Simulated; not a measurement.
# Hg2Cl2, r2SCAN: a self-consistent calculation at fixed positions

Program: an electronic-structure code (development build), plane waves with its own PAW datasets. The cell is a slab in vacuum. It was generated, and needn't be a real material.

## Input

Lengths are in Å, energies in eV and positions fractional. Keys for the starting density, mixing and convergence are left out.

```yaml
crystal:
  lattice:
    - [6.459452, 0.0, 0.0]
    - [1.4567, 4.318701, 0.0]
    - [0.0, 0.0, 19.90211884]
  atoms:
    - { symbol: Hg, position: [0.793937, 0.063643, 0.4270902] }
    - { symbol: Hg, position: [0.509142, 0.769923, 0.5729098] }
    - { symbol: Cl, position: [0.390803, 0.291739, 0.48231101] }
    - { symbol: Cl, position: [0.858451, 0.612504, 0.55456328] }
kpoints:
  mp_grid: { grid: [3, 4, 1], shift: [0.0, 0.5, 0.0] }
magnetization:
  spin_polarized: false
scf:
  occupations: { method: fermi_dirac, width: 0.0475 }
  lower_state_search: "off"
hamiltonian:
  pseudopotentials: { kind: paw }
  xc: r2scan
efield:
  axis: 3
  dipole_correction: true
basis:
  ecutwfc: 500
```

## Result

- Free energy: -29822.1574 eV per cell, -7455.5393 eV per atom (its zero depends on the PAW datasets)
- Energy extrapolated to zero smearing: -29822.1441 eV per cell
- Valence electrons: 54
- k-points at the start of the run: 6
- Spin: not polarised

Electrons near each atom are the smooth valence density's integral over a sphere (radii in Å: Hg 1.40, Cl 1.28). The spheres may overlap, only waves up to 11 Å⁻¹ are summed, and the values aren't ionic charges.

| Atom | Electrons |
|---|---|
| Hg 1 | 18.46 |
| Hg 2 | 18.56 |
| Cl 3 | 6.10 |
| Cl 4 | 6.29 |

Long-wave Fourier components of the smooth valence density, as the integral over the cell of the density times exp(-iG·r), in electrons:

| h k l | d, Å | Re | Im |
|---|---|---|---|
| 0 0 1 | 19.902 | -48.8 | 1.49 |
| 0 0 2 | 9.951 | 34.7 | -2.61 |
| 0 0 3 | 6.634 | -16.0 | 3.10 |
| 1 0 0 | 6.121 | -13.4 | 18.8 |
| 1 0 1 | 5.850 | 17.2 | -24.5 |
| 1 0 -1 | 5.850 | 7.21 | -8.56 |
| 1 0 2 | 5.213 | -17.4 | 24.0 |
| 1 0 -2 | 5.213 | -0.39 | -3.34 |
| 0 0 4 | 4.976 | -2.55 | -2.88 |
| 1 0 3 | 4.498 | 14.0 | -17.8 |
| 1 0 -3 | 4.498 | -5.18 | 13.6 |
| 0 1 0 | 4.319 | 11.3 | 7.67 |
| 1 1 0 | 4.221 | 0.02 | 0.63 |
| 0 1 1 | 4.221 | -20.8 | -13.1 |

This state isn't known to be the ground state.
